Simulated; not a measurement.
# C2NOH5F2, B3LYP: a self-consistent calculation at fixed positions

Program: an electronic-structure code (development build), plane waves with its own PAW datasets. The system is an isolated atom, molecule or cluster in a periodic box.

## Input

Lengths are in Å, energies in eV and positions fractional. Keys for the starting density, mixing and convergence are left out.

```yaml
crystal:
  lattice:
    - [13.973223, 0.0, 0.0]
    - [0.0, 13.225546, 0.0]
    - [0.0, 0.0, 13.907]
  atoms:
    - { symbol: C, position: [0.421311095, 0.460528482, 0.553035547] }
    - { symbol: "N", position: [0.516548564, 0.489125506, 0.514746954] }
    - { symbol: C, position: [0.505027952, 0.533938935, 0.42109072] }
    - { symbol: O, position: [0.551539076, 0.554166225, 0.571996583] }
    - { symbol: H, position: [0.378097917, 0.533727137, 0.549424761] }
    - { symbol: H, position: [0.42283517, 0.440550222, 0.623937827] }
    - { symbol: F, position: [0.374279927, 0.395439019, 0.501412026] }
    - { symbol: H, position: [0.462309514, 0.487295508, 0.376062173] }
    - { symbol: F, position: [0.588963885, 0.551126281, 0.380873714] }
    - { symbol: H, position: [0.460579112, 0.604560981, 0.425278084] }
    - { symbol: H, position: [0.625720073, 0.561614702, 0.557758286] }
kpoints:
  mp_grid: { grid: [1, 1, 1], shift: [0, 0, 0] }
magnetization:
  spin_polarized: false
scf:
  occupations: { method: fixed }
hamiltonian:
  pseudopotentials: { kind: paw }
  xc: b3lyp
basis:
  ecutwfc: 420
```

## Result

- Free energy: -3157.3243 eV per cell, -287.0295 eV per atom (its zero depends on the PAW datasets)
- Valence electrons: 38
- k-points at the start of the run: 1
- Spin: not polarised

Electrons near each atom are the smooth valence density's integral over a sphere (radii in Å: C 1.06, N 1.02, O 0.95, H 0.66, F 0.96). The spheres may overlap, only waves up to 11 Å⁻¹ are summed, and the values aren't ionic charges.

| Atom | Electrons |
|---|---|
| C 1 | 5.25 |
| N 2 | 5.96 |
| C 3 | 5.23 |
| O 4 | 6.13 |
| H 5 | 0.85 |
| H 6 | 0.99 |
| F 7 | 6.93 |
| H 8 | 0.94 |
| F 9 | 6.91 |
| H 10 | 0.86 |
| H 11 | 0.84 |

Long-wave Fourier components of the smooth valence density, as its integral over the cell times exp(-iG·r), in electrons:

| h k l | d, Å | Re | Im |
|---|---|---|---|
| 1 0 0 | 13.973 | -32.7 | -1.45 |
| 0 0 1 | 13.907 | -33.4 | -2.04 |
| 0 1 0 | 13.226 | -34.4 | 0.14 |
| 1 0 1 | 9.857 | 31.0 | 4.11 |
| 1 0 -1 | 9.857 | 26.3 | 0.56 |
| 1 1 0 | 9.605 | 24.5 | -0.38 |
| 1 -1 0 | 9.605 | 35.1 | 1.55 |
| 0 1 1 | 9.584 | 31.7 | 2.60 |
| 0 1 -1 | 9.584 | 28.5 | -1.22 |
| 1 1 1 | 7.903 | -24.8 | -2.66 |
| 1 1 -1 | 7.903 | -17.7 | 0.27 |
| 1 -1 1 | 7.903 | -31.7 | -3.50 |
| 1 -1 -1 | 7.903 | -29.9 | 0.21 |
| 2 0 0 | 6.987 | 19.6 | 0.54 |

This state isn't known to be the ground state.
